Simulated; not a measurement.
# AuF2N2H4, PBE: a self-consistent calculation at fixed positions

Program: an electronic-structure code (development build), plane waves with its own PAW datasets. The cell is a known structure type with other elements put in, then strained and with its atoms displaced. It was generated, and needn't be a real material.

## Input

Lengths are in Å, energies in eV and positions fractional. Keys for the starting density, mixing and convergence are left out.

```yaml
crystal:
  lattice:
    - [0.005081, 3.184485, -0.003475]
    - [5.096193, -1.583881, 0.027091]
    - [1.278874, 0.007326, -4.706252]
  atoms:
    - { symbol: Au, position: [0.997727, 0.982785, 0.005609] }
    - { symbol: F, position: [0.899874, 0.762505, 0.764421] }
    - { symbol: F, position: [0.110947, 0.243601, 0.237331] }
    - { symbol: "N", position: [0.589155, 0.22404, 0.779422] }
    - { symbol: "N", position: [0.38952, 0.775653, 0.230623] }
    - { symbol: H, position: [0.588141, 0.214294, 0.583305] }
    - { symbol: H, position: [0.397749, 0.780072, 0.439436] }
    - { symbol: H, position: [0.709478, 0.390935, 0.793821] }
    - { symbol: H, position: [0.317871, 0.60081, 0.213538] }
kpoints:
  mp_grid: { grid: [6, 4, 4], shift: [0.0, 0.0, 0.5] }
magnetization:
  spin_polarized: false
scf:
  occupations: { method: fermi_dirac }
  lower_state_search: "off"
hamiltonian:
  pseudopotentials: { kind: paw }
  xc: pbe
basis:
  ecutwfc: 420
```

## Result

- Free energy: -15593.4080 eV per cell, -1732.6009 eV per atom (its zero depends on the PAW datasets)
- Energy extrapolated to zero smearing: -15593.3501 eV per cell
- Valence electrons: 47
- k-points at the start of the run: 48
- Spin: not polarised

Electrons near each atom are the smooth valence density's integral over a sphere (radii in Å: Au 1.40, F 0.96, N 1.02, H 0.66). The spheres may overlap, only waves up to 11 Å⁻¹ are summed, and the values aren't ionic charges.

| Atom | Electrons |
|---|---|
| Au 1 | 18.64 |
| F 2 | 6.80 |
| F 3 | 6.72 |
| N 4 | 5.49 |
| N 5 | 5.45 |
| H 6 | 1.05 |
| H 7 | 0.94 |
| H 8 | 1.26 |
| H 9 | 1.18 |

Long-wave Fourier components of the smooth valence density, as its integral over the cell times exp(-iG·r), in electrons:

| h k l | d, Å | Re | Im |
|---|---|---|---|
| 0 1 0 | 4.927 | 16.6 | 1.55 |
| 0 0 1 | 4.713 | 16.6 | -0.50 |
| 0 1 1 | 3.951 | 10.8 | 1.04 |
| 0 1 -1 | 3.037 | 14.2 | 1.20 |
| 1 0 0 | 3.032 | 13.4 | -0.48 |
| 1 -1 0 | 3.028 | 12.7 | -1.49 |
| 1 0 1 | 2.650 | -0.22 | -0.07 |
| 1 -1 -1 | 2.642 | -2.46 | -0.87 |
| 0 2 0 | 2.463 | -6.46 | 2.37 |
| 1 -1 1 | 2.463 | 22.0 | -1.41 |
| 1 0 -1 | 2.461 | 20.2 | 0.62 |
| 0 2 1 | 2.458 | 8.52 | 1.71 |
| 0 1 2 | 2.377 | 8.11 | 0.42 |
| 0 0 2 | 2.356 | -5.72 | -0.25 |

This state isn't known to be the ground state.
